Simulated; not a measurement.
# LuS2Rb, r2SCAN: a self-consistent calculation at fixed positions

Program: an electronic-structure code (development build), plane waves with its own PAW datasets. The cell matches entry 4030790 of the Crystallography Open Database, at 1.004 times its volume per atom.

## Input

Lengths are in Å, energies in eV and positions fractional. Keys for the starting density, mixing and convergence are left out.

```yaml
crystal:
  lattice:
    - [1.99824137, 1.15368273, 7.6231281]
    - [-1.99824137, 1.15368273, 7.6231281]
    - [0.0, -2.30736545, 7.6231281]
  atoms:
    - { symbol: Lu, position: [0.5, 0.5, 0.5] }
    - { symbol: S, position: [0.2303, 0.2303, 0.2303] }
    - { symbol: S, position: [0.7697, 0.7697, 0.7697] }
    - { symbol: Rb, position: [0.0, 0.0, 0.0] }
kpoints:
  mp_grid: { grid: [5, 5, 5], shift: [0.5, 0.5, 0.5] }
magnetization:
  spin_polarized: false
scf:
  occupations: { method: fermi_dirac }
  lower_state_search: "off"
hamiltonian:
  pseudopotentials: { kind: paw }
  xc: r2scan
basis:
  ecutwfc: 500
```

## Result

- Free energy: -19841.7600 eV per cell, -4960.4400 eV per atom (its zero depends on the PAW datasets)
- Energy extrapolated to zero smearing: -19841.7600 eV per cell
- Valence electrons: 46
- k-points at the start of the run: 19
- Spin: not polarised

Electrons near each atom are the smooth valence density's integral over a sphere (radii in Å: Lu 1.40, S 1.32, Rb 1.40). The spheres may overlap, only waves up to 11 Å⁻¹ are summed, and the values aren't ionic charges.

| Atom | Electrons |
|---|---|
| Lu 1 | 22.76 |
| S 2 | 5.43 |
| S 3 | 5.43 |
| Rb 4 | 7.49 |

Long-wave Fourier components of the smooth valence density, as its integral over the cell times exp(-iG·r), in electrons:

| h k l | d, Å | Re | Im |
|---|---|---|---|
| 1 1 1 | 7.623 | -19.4 | 0.00 |
| 2 2 2 | 3.812 | 19.0 | 0.00 |
| 0 1 0 | 3.422 | -12.6 | 0.00 |
| 1 0 0 | 3.422 | -12.6 | 0.00 |
| 0 0 1 | 3.422 | -12.6 | 0.00 |
| 1 1 0 | 3.313 | 16.6 | 0.00 |
| 0 1 1 | 3.313 | 16.6 | 0.00 |
| 1 0 1 | 3.313 | 16.6 | 0.00 |
| 1 2 1 | 2.961 | 25.8 | 0.00 |
| 2 1 1 | 2.961 | 25.8 | 0.00 |
| 1 1 2 | 2.961 | 25.8 | 0.00 |
| 2 2 1 | 2.760 | -9.95 | 0.00 |
| 1 2 2 | 2.760 | -9.95 | 0.00 |
| 2 1 2 | 2.760 | -9.95 | 0.00 |

This state isn't known to be the ground state.
